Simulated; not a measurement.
# NGd, r2SCAN: a self-consistent calculation at fixed positions

Program: an electronic-structure code (development build), plane waves with its own PAW datasets. The cell is a crystal's, with a point defect. It was generated, and needn't be a real material.

## Input

Lengths are in Å, energies in eV and positions fractional. Keys for the starting density, mixing and convergence are left out.

```yaml
crystal:
  lattice:
    - [0.078546, 2.561377, 2.427551]
    - [2.459147, 0.028812, 2.477286]
    - [2.465131, 2.617096, 0.022827]
  atoms:
    - { symbol: "N", position: [0.992855, 0.978235, 0.971155] }
    - { symbol: Gd, position: [0.480762, 0.47827, 0.471887] }
kpoints:
  mp_grid: { grid: [6, 6, 6], shift: [0.5, 0.5, 0.0] }
magnetization:
  spin_polarized: false
scf:
  occupations: { method: gaussian, width: 0.0133 }
  lower_state_search: standard
hamiltonian:
  pseudopotentials: { kind: paw }
  xc: r2scan
basis:
  ecutwfc: 500
```

## Result

- Free energy: -9725.9742 eV per cell, -4862.9871 eV per atom (its zero depends on the PAW datasets)
- Energy extrapolated to zero smearing: -9725.9741 eV per cell
- Valence electrons: 23
- k-points at the start of the run: 108
- Spin: not polarised

Electrons near each atom are the smooth valence density's integral over a sphere (radii in Å: N 1.02, Gd 1.40). The spheres may overlap, only waves up to 11 Å⁻¹ are summed, and the values aren't ionic charges.

| Atom | Electrons |
|---|---|
| N 1 | 4.83 |
| Gd 2 | 15.93 |

Long-wave Fourier components of the smooth valence density, as its integral over the cell times exp(-iG·r), in electrons:

| h k l | d, Å | Re | Im |
|---|---|---|---|
| 1 1 1 | 2.911 | -6.09 | -3.09 |
| 0 0 1 | 2.871 | -6.61 | -1.17 |
| 0 1 0 | 2.867 | -6.64 | -0.91 |
| 1 0 0 | 2.789 | -6.48 | -1.04 |
| 1 0 1 | 2.574 | 11.7 | 3.35 |
| 1 1 0 | 2.440 | 11.1 | 2.69 |
| 0 1 1 | 2.421 | 10.8 | 3.50 |
| 1 1 2 | 1.794 | 5.80 | 3.93 |
| 0 1 -1 | 1.781 | 6.90 | -0.29 |
| 2 1 1 | 1.761 | 5.84 | 3.36 |
| 1 2 1 | 1.745 | 5.62 | 3.48 |
| 1 -1 0 | 1.734 | 6.53 | -0.21 |
| 1 0 -1 | 1.693 | 6.17 | -0.46 |
| 1 0 2 | 1.550 | -2.51 | -1.37 |

This state isn't known to be the ground state.
